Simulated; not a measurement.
# Rb4BP, PBE: a self-consistent calculation at fixed positions

Program: an electronic-structure code (development build), plane waves with its own PAW datasets. The cell is a known structure type with other elements put in, at an estimated volume. It was generated, and needn't be a real material.

## Input

Lengths are in Å, energies in eV and positions fractional. Keys for the starting density, mixing and convergence are left out.

```yaml
crystal:
  lattice:
    - [0.0, 6.385087, 0.0]
    - [6.810759, 0.0, 0.0]
    - [3.40538, 3.192543, -5.497255]
  atoms:
    - { symbol: Rb, position: [0.405, 0.315, 0.77] }
    - { symbol: Rb, position: [0.825, 0.915, 0.77] }
    - { symbol: Rb, position: [0.595, 0.085, 0.23] }
    - { symbol: Rb, position: [0.175, 0.685, 0.23] }
    - { symbol: B, position: [0.5, 0.0, 0.0] }
    - { symbol: P, position: [0.0, 0.0, 0.0] }
kpoints:
  mp_grid: { grid: [3, 3, 4], shift: [0.0, 0.0, 0.5] }
magnetization:
  spin_polarized: false
scf:
  occupations: { method: methfessel_paxton, width: 0.1411 }
  lower_state_search: "off"
hamiltonian:
  pseudopotentials: { kind: paw }
  xc: pbe
basis:
  ecutwfc: 420
```

## Result

- Free energy: -13969.7913 eV per cell, -2328.2985 eV per atom (its zero depends on the PAW datasets)
- Energy extrapolated to zero smearing: -13969.7910 eV per cell
- Valence electrons: 44
- k-points at the start of the run: 18
- Spin: not polarised

Electrons near each atom are the smooth valence density's integral over a sphere (radii in Å: Rb 1.40, B 1.15, P 1.39). The spheres may overlap, only waves up to 11 Å⁻¹ are summed, and the values aren't ionic charges.

| Atom | Electrons |
|---|---|
| Rb 1 | 7.67 |
| Rb 2 | 7.67 |
| Rb 3 | 7.67 |
| Rb 4 | 7.67 |
| B 5 | 2.63 |
| P 6 | 4.53 |

Long-wave Fourier components of the smooth valence density, as its integral over the cell times exp(-iG·r), in electrons:

| h k l | d, Å | Re | Im |
|---|---|---|---|
| 0 1 0 | 5.790 | 13.3 | 0.00 |
| 0 1 1 | 5.790 | 13.3 | 0.00 |
| 1 0 0 | 5.521 | -3.53 | 0.00 |
| 1 0 1 | 5.521 | -3.53 | 0.00 |
| 0 0 1 | 5.497 | 9.93 | 0.00 |
| 1 1 1 | 4.658 | -0.68 | 0.00 |
| 1 -1 0 | 4.658 | -0.68 | 0.00 |
| 1 1 2 | 3.554 | 0.48 | -18.3 |
| 1 -1 -1 | 3.554 | 0.48 | -18.3 |
| 1 1 0 | 3.554 | 0.48 | 18.3 |
| 1 -1 1 | 3.554 | 0.48 | 18.3 |
| 0 2 1 | 3.405 | -11.9 | 0.00 |
| 0 1 2 | 3.227 | 0.55 | 0.00 |
| 0 1 -1 | 3.227 | 0.55 | 0.00 |

This state isn't known to be the ground state.
